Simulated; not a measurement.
# Au2O2Cs6, a composed functional: a self-consistent calculation at fixed positions

Program: an electronic-structure code (development build), plane waves with its own PAW datasets. The cell matches entry 1510109 of the Crystallography Open Database, at 1.022 times its volume per atom.

## Input

Lengths are in Å, energies in eV and positions fractional. Keys for the starting density, mixing and convergence are left out.

```yaml
crystal:
  lattice:
    - [7.886569, 0.0, 0.0]
    - [-3.943285, 6.829971, 0.0]
    - [0.0, 0.0, 7.111006]
  atoms:
    - { symbol: Au, position: [0.6667, 0.3333, 0.25] }
    - { symbol: Au, position: [0.3334, 0.6667, 0.75] }
    - { symbol: O, position: [0.0, 0.0, 0.0] }
    - { symbol: O, position: [0.0, 0.0, 0.5] }
    - { symbol: Cs, position: [0.1598, 0.3196, 0.25] }
    - { symbol: Cs, position: [0.8402, 0.1598, 0.75] }
    - { symbol: Cs, position: [0.6804, 0.8402, 0.25] }
    - { symbol: Cs, position: [0.8402, 0.6804, 0.75] }
    - { symbol: Cs, position: [0.1598, 0.8402, 0.25] }
    - { symbol: Cs, position: [0.3196, 0.1598, 0.75] }
kpoints:
  mp_grid: { grid: [2, 2, 2], shift: [0, 0, 0] }
magnetization:
  spin_polarized: false
scf:
  occupations: { method: methfessel_paxton, width: 0.0151 }
hamiltonian:
  pseudopotentials: { kind: paw }
  xc:
    exchange: pbe
    correlation: pbe
    exx: { coeff: 0.32, omega: 0.174 }
basis:
  ecutwfc: 420
```

## Result

The hybrid ran on the mesh above. Its free energy and density were then corrected to a 3×3×3 mesh, by adding the change that a PBE run showed between the two meshes.

- Free energy: -61504.8962 eV per cell, -6150.4896 eV per atom (its zero depends on the PAW datasets)
- Valence electrons: 104
- k-points at the start of the run: 6
- Spin: not polarised

Electrons near each atom are the smooth valence density's integral over a sphere (radii in Å: Au 1.40, O 0.95, Cs 1.40). The spheres may overlap, only waves up to 11 Å⁻¹ are summed, and the values aren't ionic charges.

| Atom | Electrons |
|---|---|
| Au 1 | 17.79 |
| Au 2 | 17.79 |
| O 3 | 5.59 |
| O 4 | 5.59 |
| Cs 5 | 6.71 |
| Cs 6 | 6.71 |
| Cs 7 | 6.71 |
| Cs 8 | 6.71 |
| Cs 9 | 6.71 |
| Cs 10 | 6.71 |

Long-wave Fourier components of the smooth valence density, as its integral over the cell times exp(-iG·r), in electrons:

| h k l | d, Å | Re | Im |
|---|---|---|---|
| 0 1 0 | 6.830 | 3.95 | 0.00 |
| 1 0 0 | 6.830 | 3.95 | 0.01 |
| 1 -1 0 | 6.830 | 3.95 | 0.01 |
| 0 1 1 | 4.926 | -18.5 | 0.00 |
| 0 1 -1 | 4.926 | 18.5 | 0.00 |
| 1 0 1 | 4.926 | 18.5 | -0.01 |
| 1 0 -1 | 4.926 | -18.5 | 0.01 |
| 1 -1 1 | 4.926 | -18.5 | 0.01 |
| 1 -1 -1 | 4.926 | 18.5 | -0.01 |
| 1 1 0 | 3.943 | 30.7 | -0.01 |
| 1 -2 0 | 3.943 | 30.7 | -0.01 |
| 2 -1 0 | 3.943 | 30.7 | -0.02 |
| 0 0 2 | 3.555 | -40.7 | 0.00 |
| 0 2 0 | 3.415 | -14.3 | 0.00 |

This state isn't known to be the ground state.
